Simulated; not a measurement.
# BiF3, PBE: a self-consistent calculation at fixed positions

Program: an electronic-structure code (development build), plane waves with its own PAW datasets. The system is an isolated atom, molecule or cluster in a periodic box.

## Input

Lengths are in Å, energies in eV and positions fractional. Keys for the starting density, mixing and convergence are left out.

```yaml
crystal:
  lattice:
    - [12.434246, 0.0, 0.0]
    - [0.0, 12.434246, 0.0]
    - [0.0, 0.0, 12.434246]
  atoms:
    - { symbol: Bi, position: [0.5, 0.5, 0.5] }
    - { symbol: F, position: [0.652450478, 0.5, 0.5] }
    - { symbol: F, position: [0.423774761, 0.632025987, 0.5] }
    - { symbol: F, position: [0.423774761, 0.367974013, 0.5] }
kpoints:
  mp_grid: { grid: [1, 1, 1], shift: [0.0, 0.0, 0.0] }
magnetization:
  spin_polarized: false
scf:
  occupations: { method: gaussian, width: 0.1369 }
  lower_state_search: "off"
hamiltonian:
  pseudopotentials: { kind: paw }
  xc: pbe
basis:
  ecutwfc: 420
```

## Result

- Free energy: -14818.9236 eV per cell, -3704.7309 eV per atom (its zero depends on the PAW datasets)
- Energy extrapolated to zero smearing: -14818.9236 eV per cell
- Valence electrons: 36
- k-points at the start of the run: 1
- Spin: not polarised

Electrons near each atom are the smooth valence density's integral over a sphere (radii in Å: Bi 1.40, F 0.96). The spheres may overlap, only waves up to 11 Å⁻¹ are summed, and the values aren't ionic charges.

| Atom | Electrons |
|---|---|
| Bi 1 | 13.42 |
| F 2 | 6.75 |
| F 3 | 6.75 |
| F 4 | 6.75 |

Long-wave Fourier components of the smooth valence density, as its integral over the cell times exp(-iG·r), in electrons:

| h k l | d, Å | Re | Im |
|---|---|---|---|
| 0 0 1 | 12.434 | -35.1 | 0.00 |
| 0 1 0 | 12.434 | -30.3 | 0.00 |
| 1 0 0 | 12.434 | -30.3 | -0.75 |
| 0 1 1 | 8.792 | 29.6 | 0.00 |
| 0 1 -1 | 8.792 | 29.6 | 0.00 |
| 1 0 1 | 8.792 | 29.6 | 0.74 |
| 1 0 -1 | 8.792 | 29.6 | 0.74 |
| 1 1 0 | 8.792 | 25.4 | -1.40 |
| 1 -1 0 | 8.792 | 25.4 | -1.40 |
| 1 1 1 | 7.179 | -24.8 | 1.37 |
| 1 1 -1 | 7.179 | -24.8 | 1.37 |
| 1 -1 1 | 7.179 | -24.8 | 1.37 |
| 1 -1 -1 | 7.179 | -24.8 | 1.37 |
| 0 0 2 | 6.217 | 32.6 | 0.00 |

This state isn't known to be the ground state.
